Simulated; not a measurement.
# Ba2Bi2Ag2, RPBE: a self-consistent calculation at fixed positions

Program: an electronic-structure code (development build), plane waves with its own PAW datasets. The cell is a crystal's, with a point defect. It was generated, and needn't be a real material.

## Input

Lengths are in Å, energies in eV and positions fractional. Keys for the starting density, mixing and convergence are left out.

```yaml
crystal:
  lattice:
    - [4.890201, 0.024165, 0.004679]
    - [-2.424173, 4.253249, 0.001276]
    - [0.00864, 0.007709, 8.973988]
  atoms:
    - { symbol: Ba, position: [0.992669, 0.006401, 0.00025] }
    - { symbol: Bi, position: [0.007023, 0.01139, 0.505851] }
    - { symbol: Ag, position: [0.331645, 0.670265, 0.244837] }
    - { symbol: Ag, position: [0.674791, 0.347303, 0.749733] }
    - { symbol: Ba, position: [0.330522, 0.656319, 0.74327] }
    - { symbol: Bi, position: [0.666328, 0.327179, 0.250033] }
kpoints:
  mp_grid: { grid: [4, 4, 2], shift: [0.5, 0.0, 0.0] }
magnetization:
  spin_polarized: false
scf:
  occupations: { method: fermi_dirac }
  lower_state_search: "off"
hamiltonian:
  pseudopotentials: { kind: paw }
  xc: rpbe
basis:
  ecutwfc: 420
```

## Result

- Free energy: -51939.2658 eV per cell, -8656.5443 eV per atom (its zero depends on the PAW datasets)
- Energy extrapolated to zero smearing: -51939.1950 eV per cell
- Valence electrons: 88
- k-points at the start of the run: 16
- Spin: not polarised

Electrons near each atom are the smooth valence density's integral over a sphere (radii in Å: Ba 1.40, Bi 1.40, Ag 1.40). The spheres may overlap, only waves up to 11 Å⁻¹ are summed, and the values aren't ionic charges.

| Atom | Electrons |
|---|---|
| Ba 1 | 7.40 |
| Bi 2 | 12.77 |
| Ag 3 | 18.05 |
| Ag 4 | 18.18 |
| Ba 5 | 7.55 |
| Bi 6 | 12.86 |

Long-wave Fourier components of the smooth valence density, as the integral over the cell of the density times exp(-iG·r), in electrons:

| h k l | d, Å | Re | Im |
|---|---|---|---|
| 0 0 1 | 8.974 | -5.02 | -4.66 |
| 0 0 2 | 4.487 | -31.3 | -2.52 |
| 0 1 0 | 4.265 | -8.10 | -4.99 |
| 1 0 0 | 4.261 | -6.41 | 4.54 |
| 1 -1 0 | 4.224 | -7.35 | -3.96 |
| 0 1 1 | 3.855 | 6.96 | 1.60 |
| 1 0 1 | 3.853 | -18.1 | 3.94 |
| 0 1 -1 | 3.850 | -17.2 | -0.14 |
| 1 0 -1 | 3.845 | 7.84 | -3.01 |
| 1 -1 1 | 3.823 | 7.47 | 4.60 |
| 1 -1 -1 | 3.821 | -17.8 | -3.91 |
| 0 1 2 | 3.094 | 32.0 | 2.62 |
| 1 0 2 | 3.094 | 28.6 | -4.31 |
| 0 1 -2 | 3.089 | 30.0 | 2.70 |

This state isn't known to be the ground state.
